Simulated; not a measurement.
# Tl8Se8Ge2Hf2O8, PBE: a self-consistent calculation at fixed positions

Program: an electronic-structure code (development build), plane waves with its own PAW datasets. The cell is a stack of two films. It was generated, and needn't be a real material.

## Input

Lengths are in Å, energies in eV and positions fractional. Keys for the starting density, mixing and convergence are left out.

```yaml
crystal:
  lattice:
    - [6.458992, 0.313602, -0.243337]
    - [-3.037278, -5.980011, 0.135981]
    - [-0.59423, -0.087071, 15.786043]
  atoms:
    - { symbol: Tl, position: [0.673885, 0.041683, 0.260185] }
    - { symbol: Tl, position: [0.165798, 0.512384, 0.64313] }
    - { symbol: Tl, position: [0.166714, 0.52537, 0.248072] }
    - { symbol: Tl, position: [0.653151, 0.029404, 0.629842] }
    - { symbol: Tl, position: [0.903791, 0.784058, 0.071798] }
    - { symbol: Tl, position: [0.41531, 0.260414, 0.443115] }
    - { symbol: Tl, position: [0.422061, 0.273777, 0.066173] }
    - { symbol: Tl, position: [0.875016, 0.746331, 0.446061] }
    - { symbol: Se, position: [0.685602, 0.532296, 0.20282] }
    - { symbol: Se, position: [0.122089, 0.007422, 0.569539] }
    - { symbol: Se, position: [0.013336, 0.227743, 0.068703] }
    - { symbol: Se, position: [0.48431, 0.698801, 0.435058] }
    - { symbol: Se, position: [0.139716, 0.012724, 0.308412] }
    - { symbol: Se, position: [0.645838, 0.527077, 0.683048] }
    - { symbol: Se, position: [0.325732, 0.831624, 0.066229] }
    - { symbol: Se, position: [0.838482, 0.346081, 0.448671] }
    - { symbol: Ge, position: [0.359236, 0.504509, 0.904566] }
    - { symbol: Ge, position: [0.853677, 0.502921, 0.808074] }
    - { symbol: Hf, position: [0.846759, 0.989121, 0.911845] }
    - { symbol: Hf, position: [0.356182, 0.997617, 0.797387] }
    - { symbol: O, position: [0.664131, 0.642151, 0.931232] }
    - { symbol: O, position: [0.484697, 0.972601, 0.917941] }
    - { symbol: O, position: [0.235993, 0.212521, 0.892756] }
    - { symbol: O, position: [0.894075, 0.369669, 0.898446] }
    - { symbol: O, position: [0.547256, 0.360002, 0.791878] }
    - { symbol: O, position: [0.733491, 0.064539, 0.793517] }
    - { symbol: O, position: [0.99916, 0.791342, 0.822818] }
    - { symbol: O, position: [0.313689, 0.640481, 0.809687] }
kpoints:
  mp_grid: { grid: [3, 3, 2], shift: [0.5, 0.0, 0.0] }
magnetization:
  spin_polarized: false
scf:
  occupations: { method: fermi_dirac, width: 0.1239 }
  lower_state_search: "off"
hamiltonian:
  pseudopotentials: { kind: paw }
  xc: pbe
basis:
  ecutwfc: 420
```

## Result

- Free energy: -179877.9722 eV per cell, -6424.2133 eV per atom (its zero depends on the PAW datasets)
- Energy extrapolated to zero smearing: -179877.7702 eV per cell
- Valence electrons: 360
- k-points at the start of the run: 10
- Spin: not polarised

Electrons near each atom are the smooth valence density's integral over a sphere (radii in Å: Tl 1.40, Se 1.40, Ge 1.40, Hf 1.40, O 0.95). The spheres may overlap, only waves up to 11 Å⁻¹ are summed, and the values aren't ionic charges.

| Atom | Electrons |
|---|---|
| Tl 1 | 11.16 |
| Tl 2 | 11.16 |
| Tl 3 | 11.17 |
| Tl 4 | 11.17 |
| Tl 5 | 11.40 |
| Tl 6 | 11.37 |
| Tl 7 | 11.37 |
| Tl 8 | 11.50 |
| Se 9 | 14.94 |
| Se 10 | 14.98 |
| Se 11 | 15.04 |
| Se 12 | 15.07 |
| Se 13 | 14.90 |
| Se 14 | 15.06 |
| Se 15 | 14.88 |
| Se 16 | 15.03 |
| Ge 17 | 14.31 |
| Ge 18 | 14.90 |
| Hf 19 | 23.98 |
| Hf 20 | 24.05 |
| O 21 | 5.78 |
| O 22 | 5.60 |
| O 23 | 5.76 |
| O 24 | 5.68 |
| O 25 | 5.83 |
| O 26 | 5.63 |
| O 27 | 5.83 |
| O 28 | 5.67 |

Long-wave Fourier components of the smooth valence density, as its integral over the cell times exp(-iG·r), in electrons:

| h k l | d, Å | Re | Im |
|---|---|---|---|
| 0 0 1 | 15.752 | 33.0 | 35.0 |
| 0 0 2 | 7.876 | 2.47 | 42.8 |
| 0 1 0 | 5.826 | 16.2 | 2.73 |
| 1 -1 0 | 5.681 | 15.0 | -15.2 |
| 1 0 0 | 5.609 | -3.85 | 8.62 |
| 0 1 1 | 5.474 | 14.1 | 8.13 |
| 1 -1 -1 | 5.466 | -0.60 | 29.0 |
| 0 1 -1 | 5.454 | 14.6 | -8.05 |
| 1 0 -1 | 5.392 | 6.79 | 10.1 |
| 0 0 3 | 5.251 | -32.9 | -8.52 |
| 1 -1 1 | 5.230 | 11.6 | 3.44 |
| 1 0 1 | 5.182 | 0.65 | -18.2 |
| 1 -1 -2 | 4.766 | 36.6 | 23.4 |
| 1 0 -2 | 4.710 | 24.1 | 4.33 |

This state isn't known to be the ground state.
